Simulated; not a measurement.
# HoAs, r2SCAN: a self-consistent calculation at fixed positions

Program: an electronic-structure code (development build), plane waves with its own PAW datasets. The cell is a known structure type with other elements put in, at an estimated volume. It was generated, and needn't be a real material.

## Input

Lengths are in Å, energies in eV and positions fractional. Keys for the starting density, mixing and convergence are left out.

```yaml
crystal:
  lattice:
    - [0.0, 2.890721, 2.890721]
    - [2.890721, 0.0, 2.890721]
    - [2.890721, 2.890721, 0.0]
  atoms:
    - { symbol: Ho, position: [0.0, 0.0, 0.0] }
    - { symbol: As, position: [0.5, 0.5, 0.5] }
kpoints:
  mp_grid: { grid: [5, 5, 5], shift: [0.0, 0.0, 0.0] }
magnetization:
  spin_polarized: false
scf:
  occupations: { method: fermi_dirac, width: 0.059 }
  lower_state_search: standard
hamiltonian:
  pseudopotentials: { kind: paw }
  xc: r2scan
basis:
  ecutwfc: 500
```

## Result

- Free energy: -16195.5137 eV per cell, -8097.7568 eV per atom (its zero depends on the PAW datasets)
- Energy extrapolated to zero smearing: -16195.4180 eV per cell
- Valence electrons: 36
- k-points at the start of the run: 63 (the crystal's symmetry wasn't imposed)
- Spin: not polarised

Electrons near each atom are the smooth valence density's integral over a sphere (radii in Å: Ho 1.40, As 1.40). The spheres may overlap, only waves up to 11 Å⁻¹ are summed, and the values aren't ionic charges.

| Atom | Electrons |
|---|---|
| Ho 1 | 18.85 |
| As 2 | 14.26 |

Long-wave Fourier components of the smooth valence density, as its integral over the cell times exp(-iG·r), in electrons:

| h k l | d, Å | Re | Im |
|---|---|---|---|
| 0 0 1 | 3.338 | 3.60 | 0.00 |
| 0 1 0 | 3.338 | 3.60 | 0.00 |
| 1 0 0 | 3.338 | 3.60 | 0.00 |
| 1 1 1 | 3.338 | 3.60 | 0.00 |
| 0 1 1 | 2.891 | 23.0 | 0.00 |
| 1 0 1 | 2.891 | 23.0 | 0.00 |
| 1 1 0 | 2.891 | 23.0 | 0.00 |
| 0 1 -1 | 2.044 | 16.9 | 0.00 |
| 1 0 -1 | 2.044 | 16.9 | 0.00 |
| 1 1 2 | 2.044 | 16.9 | 0.00 |
| 1 2 1 | 2.044 | 16.9 | 0.00 |
| 1 -1 0 | 2.044 | 16.9 | 0.00 |
| 2 1 1 | 2.044 | 16.9 | 0.00 |
| 0 1 2 | 1.743 | 1.72 | 0.00 |

This state isn't known to be the ground state.
